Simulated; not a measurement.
# Te4Au2I2, r2SCAN: a self-consistent calculation at fixed positions

Program: an electronic-structure code (development build), plane waves with its own PAW datasets. The cell is strained, with displaced atoms. It was generated, and needn't be a real material.

## Input

Lengths are in Å, energies in eV and positions fractional. Keys for the starting density, mixing and convergence are left out.

```yaml
crystal:
  lattice:
    - [4.144117, 0.00746, 0.005375]
    - [0.023135, 12.874499, 0.012795]
    - [0.006282, 0.004822, 4.844456]
  atoms:
    - { symbol: Te, position: [0.470294, 0.08261, 0.190072] }
    - { symbol: Te, position: [0.459597, 0.418937, 0.16352] }
    - { symbol: Te, position: [0.487109, 0.94458, 0.823931] }
    - { symbol: Te, position: [0.489381, 0.576542, 0.796171] }
    - { symbol: Au, position: [0.036298, 0.987655, 0.49275] }
    - { symbol: Au, position: [0.021086, 0.503703, 0.538792] }
    - { symbol: I, position: [0.968758, 0.26504, 0.742724] }
    - { symbol: I, position: [0.949849, 0.751453, 0.255893] }
kpoints:
  mp_grid: { grid: [4, 2, 4], shift: [0.0, 0.0, 0.0] }
magnetization:
  spin_polarized: false
scf:
  occupations: { method: gaussian, width: 0.0648 }
  lower_state_search: "off"
hamiltonian:
  pseudopotentials: { kind: paw }
  xc: r2scan
basis:
  ecutwfc: 500
```

## Result

- Free energy: -69362.1580 eV per cell, -8670.2698 eV per atom (its zero depends on the PAW datasets)
- Energy extrapolated to zero smearing: -69362.1573 eV per cell
- Valence electrons: 136
- k-points at the start of the run: 20
- Spin: not polarised

Electrons near each atom are the smooth valence density's integral over a sphere (radii in Å: Te 1.40, Au 1.40, I 1.40). The spheres may overlap, only waves up to 11 Å⁻¹ are summed, and the values aren't ionic charges.

| Atom | Electrons |
|---|---|
| Te 1 | 14.13 |
| Te 2 | 13.97 |
| Te 3 | 14.19 |
| Te 4 | 14.12 |
| Au 5 | 17.91 |
| Au 6 | 17.91 |
| I 7 | 15.06 |
| I 8 | 15.04 |

Long-wave Fourier components of the smooth valence density, as its integral over the cell times exp(-iG·r), in electrons:

| h k l | d, Å | Re | Im |
|---|---|---|---|
| 0 1 0 | 12.874 | -0.71 | -0.82 |
| 0 2 0 | 6.437 | 36.7 | 2.31 |
| 0 0 1 | 4.844 | -11.4 | 3.85 |
| 0 1 1 | 4.537 | 6.73 | -9.75 |
| 0 1 -1 | 4.531 | -6.51 | 3.32 |
| 0 3 0 | 4.292 | 6.97 | 2.14 |
| 1 0 0 | 4.144 | 7.16 | -5.64 |
| 1 1 0 | 3.949 | -4.91 | 1.77 |
| 1 -1 0 | 3.941 | 0.84 | -3.90 |
| 0 2 1 | 3.874 | -15.9 | 6.86 |
| 0 2 -1 | 3.867 | -15.4 | -6.12 |
| 1 2 0 | 3.490 | -20.3 | -8.09 |
| 1 -2 0 | 3.479 | -21.1 | -19.5 |
| 0 4 0 | 3.219 | 34.1 | -1.15 |

This state isn't known to be the ground state.
